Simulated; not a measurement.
# ClLuO4Bi2, r2SCAN: a self-consistent calculation at fixed positions

Program: an electronic-structure code (development build), plane waves with its own PAW datasets. The cell matches entry 1526508 of the Crystallography Open Database, at 0.981 times its volume per atom.

## Input

Lengths are in Å, energies in eV and positions fractional. Keys for the starting density, mixing and convergence are left out.

```yaml
crystal:
  lattice:
    - [3.799208, 0.0, 0.0]
    - [0.0, 3.799208, 0.0]
    - [0.0, 0.0, 8.800424]
  atoms:
    - { symbol: Cl, position: [0.0, 0.0, 0.5] }
    - { symbol: Lu, position: [0.0, 0.0, 0.0] }
    - { symbol: O, position: [0.5, 0.0, 0.848] }
    - { symbol: O, position: [0.0, 0.5, 0.848] }
    - { symbol: O, position: [0.5, 0.0, 0.152] }
    - { symbol: O, position: [0.0, 0.5, 0.152] }
    - { symbol: Bi, position: [0.5, 0.5, 0.7193] }
    - { symbol: Bi, position: [0.5, 0.5, 0.2807] }
kpoints:
  mp_grid: { grid: [5, 5, 2], shift: [0.5, 0.5, 0.0] }
magnetization:
  spin_polarized: false
scf:
  occupations: { method: fermi_dirac, width: 0.0623 }
  lower_state_search: "off"
hamiltonian:
  pseudopotentials: { kind: paw }
  xc: r2scan
basis:
  ecutwfc: 500
```

## Result

- Free energy: -42930.9244 eV per cell, -5366.3656 eV per atom (its zero depends on the PAW datasets)
- Energy extrapolated to zero smearing: -42930.9244 eV per cell
- Valence electrons: 86
- k-points at the start of the run: 12
- Spin: not polarised

Electrons near each atom are the smooth valence density's integral over a sphere (radii in Å: Cl 1.28, Lu 1.40, O 0.95, Bi 1.40). The spheres may overlap, only waves up to 11 Å⁻¹ are summed, and the values aren't ionic charges.

| Atom | Electrons |
|---|---|
| Cl 1 | 6.22 |
| Lu 2 | 22.98 |
| O 3 | 5.76 |
| O 4 | 5.76 |
| O 5 | 5.76 |
| O 6 | 5.76 |
| Bi 7 | 12.76 |
| Bi 8 | 12.76 |

Long-wave Fourier components of the smooth valence density, as its integral over the cell times exp(-iG·r), in electrons:

| h k l | d, Å | Re | Im |
|---|---|---|---|
| 0 0 1 | 8.800 | 25.4 | 0.00 |
| 0 0 2 | 4.400 | -1.19 | 0.00 |
| 0 1 0 | 3.799 | 4.77 | 0.00 |
| 1 0 0 | 3.799 | 4.77 | 0.00 |
| 0 1 1 | 3.488 | 18.0 | 0.00 |
| 0 1 -1 | 3.488 | 18.0 | 0.00 |
| 1 0 1 | 3.488 | 18.0 | 0.00 |
| 1 0 -1 | 3.488 | 18.0 | 0.00 |
| 0 0 3 | 2.933 | 4.76 | 0.00 |
| 0 1 2 | 2.876 | 34.0 | 0.00 |
| 0 1 -2 | 2.876 | 34.0 | 0.00 |
| 1 0 2 | 2.876 | 34.0 | 0.00 |
| 1 0 -2 | 2.876 | 34.0 | 0.00 |
| 1 1 0 | 2.686 | 16.1 | 0.00 |

This state isn't known to be the ground state.
